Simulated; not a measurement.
# Co4Ag4P4, a composed functional: a self-consistent calculation at fixed positions

Program: an electronic-structure code (development build), plane waves with its own PAW datasets. The cell is a known structure type with other elements put in, then strained and with its atoms displaced. It was generated, and needn't be a real material.

## Input

Lengths are in Å, energies in eV and positions fractional. Keys for the starting density, mixing and convergence are left out.

```yaml
crystal:
  lattice:
    - [6.688209, 0.026237, -0.157331]
    - [0.015459, 3.599346, 0.093532]
    - [-0.177939, 0.179536, 6.814779]
  atoms:
    - { symbol: Co, position: [0.190565, 0.268743, 0.412151] }
    - { symbol: Co, position: [0.361858, 0.716904, 0.980576] }
    - { symbol: Co, position: [0.634702, 0.197379, 0.089596] }
    - { symbol: Co, position: [0.835696, 0.719445, 0.562046] }
    - { symbol: Ag, position: [0.995611, 0.234931, 0.846086] }
    - { symbol: Ag, position: [0.503804, 0.757493, 0.347367] }
    - { symbol: Ag, position: [0.576922, 0.286792, 0.670294] }
    - { symbol: Ag, position: [0.96806, 0.710472, 0.167722] }
    - { symbol: P, position: [0.788487, 0.288435, 0.39436] }
    - { symbol: P, position: [0.754913, 0.787857, 0.885092] }
    - { symbol: P, position: [0.261109, 0.206438, 0.114046] }
    - { symbol: P, position: [0.245862, 0.77099, 0.60481] }
kpoints:
  mp_grid: { grid: [3, 5, 3], shift: [0.0, 0.0, 0.0] }
magnetization:
  spin_polarized: false
scf:
  occupations: { method: fermi_dirac }
  lower_state_search: "off"
hamiltonian:
  pseudopotentials: { kind: paw }
  xc: { exchange: { rpbe: 0.35, slater: 0.65 }, correlation: pbe }
basis:
  ecutwfc: 420
```

## Result

- Free energy: -53072.5996 eV per cell, -4422.7166 eV per atom (its zero depends on the PAW datasets)
- Energy extrapolated to zero smearing: -53072.4733 eV per cell
- Valence electrons: 164
- k-points at the start of the run: 23
- Spin: not polarised

Electrons near each atom are the smooth valence density's integral over a sphere (radii in Å: Co 1.39, Ag 1.40, P 1.39). The spheres may overlap, only waves up to 11 Å⁻¹ are summed, and the values aren't ionic charges.

| Atom | Electrons |
|---|---|
| Co 1 | 17.11 |
| Co 2 | 17.01 |
| Co 3 | 16.96 |
| Co 4 | 17.37 |
| Ag 5 | 18.31 |
| Ag 6 | 18.38 |
| Ag 7 | 18.34 |
| Ag 8 | 18.33 |
| P 9 | 5.28 |
| P 10 | 5.07 |
| P 11 | 5.27 |
| P 12 | 4.60 |

Long-wave Fourier components of the smooth valence density, as its integral over the cell times exp(-iG·r), in electrons:

| h k l | d, Å | Re | Im |
|---|---|---|---|
| 0 0 1 | 6.802 | 0.79 | -8.65 |
| 1 0 0 | 6.682 | -4.35 | 10.9 |
| 1 0 -1 | 4.890 | 11.3 | -7.99 |
| 1 0 1 | 4.652 | -6.78 | 0.40 |
| 0 1 0 | 3.595 | -6.35 | 0.36 |
| 0 0 2 | 3.401 | 12.1 | -3.96 |
| 2 0 0 | 3.341 | 18.9 | -1.82 |
| 0 1 1 | 3.250 | 25.1 | -2.81 |
| 1 1 0 | 3.180 | -3.56 | 0.88 |
| 1 -1 0 | 3.153 | -2.20 | 2.52 |
| 0 1 -1 | 3.112 | -13.4 | 0.52 |
| 1 0 -2 | 3.094 | -34.1 | -12.2 |
| 2 0 -1 | 3.060 | 16.3 | 7.49 |
| 1 0 2 | 2.971 | 23.5 | -3.07 |

This state isn't known to be the ground state.
